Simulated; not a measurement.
# SiFe2Co, r2SCAN: a self-consistent calculation at fixed positions

Program: an electronic-structure code (development build), plane waves with its own PAW datasets. The cell is a known structure type with other elements put in, at an estimated volume. It was generated, and needn't be a real material.

## Input

Lengths are in Å, energies in eV and positions fractional. Keys for the starting density, mixing and convergence are left out.

```yaml
crystal:
  lattice:
    - [0.0, 2.878165, 2.878165]
    - [2.878165, 0.0, 2.878165]
    - [2.878165, 2.878165, 0.0]
  atoms:
    - { symbol: Si, position: [0.5, 0.5, 0.5] }
    - { symbol: Fe, position: [0.25, 0.25, 0.25] }
    - { symbol: Fe, position: [0.75, 0.75, 0.75] }
    - { symbol: Co, position: [0.0, 0.0, 0.0] }
kpoints:
  mp_grid: { grid: [5, 5, 5], shift: [0.0, 0.0, 0.0] }
magnetization:
  spin_polarized: false
scf:
  occupations: { method: methfessel_paxton, width: 0.0382 }
  lower_state_search: "off"
hamiltonian:
  pseudopotentials: { kind: paw }
  xc: r2scan
basis:
  ecutwfc: 500
```

## Result

- Free energy: -14740.8805 eV per cell, -3685.2201 eV per atom (its zero depends on the PAW datasets)
- Energy extrapolated to zero smearing: -14740.8805 eV per cell
- Valence electrons: 53
- k-points at the start of the run: 10
- Spin: not polarised

Electrons near each atom are the smooth valence density's integral over a sphere (radii in Å: Si 1.40, Fe 1.40, Co 1.39). The spheres may overlap, only waves up to 11 Å⁻¹ are summed, and the values aren't ionic charges.

| Atom | Electrons |
|---|---|
| Si 1 | 3.54 |
| Fe 2 | 15.91 |
| Fe 3 | 15.91 |
| Co 4 | 16.84 |

Long-wave Fourier components of the smooth valence density, as the integral over the cell of the density times exp(-iG·r), in electrons:

| h k l | d, Å | Re | Im |
|---|---|---|---|
| 0 0 1 | 3.323 | 11.9 | 0.00 |
| 0 1 0 | 3.323 | 11.9 | 0.00 |
| 1 0 0 | 3.323 | 11.9 | 0.00 |
| 1 1 1 | 3.323 | 11.9 | 0.00 |
| 0 1 1 | 2.878 | -9.10 | 0.00 |
| 1 0 1 | 2.878 | -9.10 | 0.00 |
| 1 1 0 | 2.878 | -9.10 | 0.00 |
| 0 1 -1 | 2.035 | 26.7 | 0.00 |
| 1 0 -1 | 2.035 | 26.7 | 0.00 |
| 1 1 2 | 2.035 | 26.7 | 0.00 |
| 1 -1 0 | 2.035 | 26.7 | 0.00 |
| 1 2 1 | 2.035 | 26.7 | 0.00 |
| 2 1 1 | 2.035 | 26.7 | 0.00 |
| 0 1 2 | 1.736 | 8.54 | 0.00 |

This state isn't known to be the ground state. Spin polarisation was switched off, and a magnetic state may lie much lower.
